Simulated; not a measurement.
# CdNa4P2, a composed functional: a self-consistent calculation at fixed positions

Program: an electronic-structure code (development build), plane waves with its own PAW datasets. The cell is strained, with displaced atoms. It was generated, and needn't be a real material.

## Input

Lengths are in Å, energies in eV and positions fractional. Keys for the starting density, mixing and convergence are left out.

```yaml
crystal:
  lattice:
    - [2.753885, 4.957494, -0.09747]
    - [-2.732401, 4.945091, 0.059413]
    - [-2.987955, 1.609437, 9.236523]
  atoms:
    - { symbol: Cd, position: [0.984934, 0.010889, 0.996005] }
    - { symbol: Na, position: [0.390285, 0.20409, 0.18126] }
    - { symbol: Na, position: [0.611654, 0.797339, 0.815305] }
    - { symbol: P, position: [0.089505, 0.829805, 0.266122] }
    - { symbol: P, position: [0.901739, 0.188213, 0.733337] }
    - { symbol: Na, position: [0.198109, 0.591992, 0.622065] }
    - { symbol: Na, position: [0.792602, 0.408, 0.385527] }
kpoints:
  mp_grid: { grid: [3, 3, 1], shift: [0, 0, 0] }
magnetization:
  spin_polarized: false
scf:
  occupations: { method: fermi_dirac, width: 0.0131 }
hamiltonian:
  pseudopotentials: { kind: paw }
  xc:
    exchange: pbe
    correlation: pbe
    exx: { coeff: 0.333, omega: 0.186 }
basis:
  ecutwfc: 420
```

## Result

The hybrid ran on the mesh above. Its free energy and density were then corrected to a 4×4×2 mesh, by adding the change that a PBE run showed between the two meshes.

- Free energy: -15720.0328 eV per cell, -2245.7190 eV per atom (its zero depends on the PAW datasets)
- Valence electrons: 66
- k-points at the start of the run: 5
- Spin: not polarised

Electrons near each atom are the smooth valence density's integral over a sphere (radii in Å: Cd 1.40, Na 1.40, P 1.39). The spheres may overlap, only waves up to 11 Å⁻¹ are summed, and the values aren't ionic charges.

| Atom | Electrons |
|---|---|
| Cd 1 | 18.82 |
| Na 2 | 8.14 |
| Na 3 | 8.14 |
| P 4 | 4.24 |
| P 5 | 4.28 |
| Na 6 | 8.13 |
| Na 7 | 8.13 |

Long-wave Fourier components of the smooth valence density, as its integral over the cell times exp(-iG·r), in electrons:

| h k l | d, Å | Re | Im |
|---|---|---|---|
| 0 0 1 | 9.153 | 12.4 | 0.83 |
| 1 1 0 | 4.879 | 14.7 | 0.51 |
| 0 1 1 | 4.752 | 15.1 | -1.22 |
| 1 0 0 | 4.690 | 15.2 | 1.95 |
| 1 1 1 | 4.646 | 9.02 | 0.70 |
| 1 0 -1 | 4.610 | 10.9 | 0.47 |
| 0 0 2 | 4.577 | 0.56 | 0.52 |
| 0 1 0 | 4.458 | 11.0 | -1.31 |
| 1 1 -1 | 4.030 | 6.37 | 0.72 |
| 0 1 2 | 4.012 | 5.80 | -0.64 |
| 1 0 1 | 3.842 | 5.05 | 1.71 |
| 1 0 -2 | 3.713 | 38.3 | 1.23 |
| 1 1 2 | 3.664 | 37.8 | 1.17 |
| 0 1 -1 | 3.530 | 38.0 | -1.00 |

This state isn't known to be the ground state.
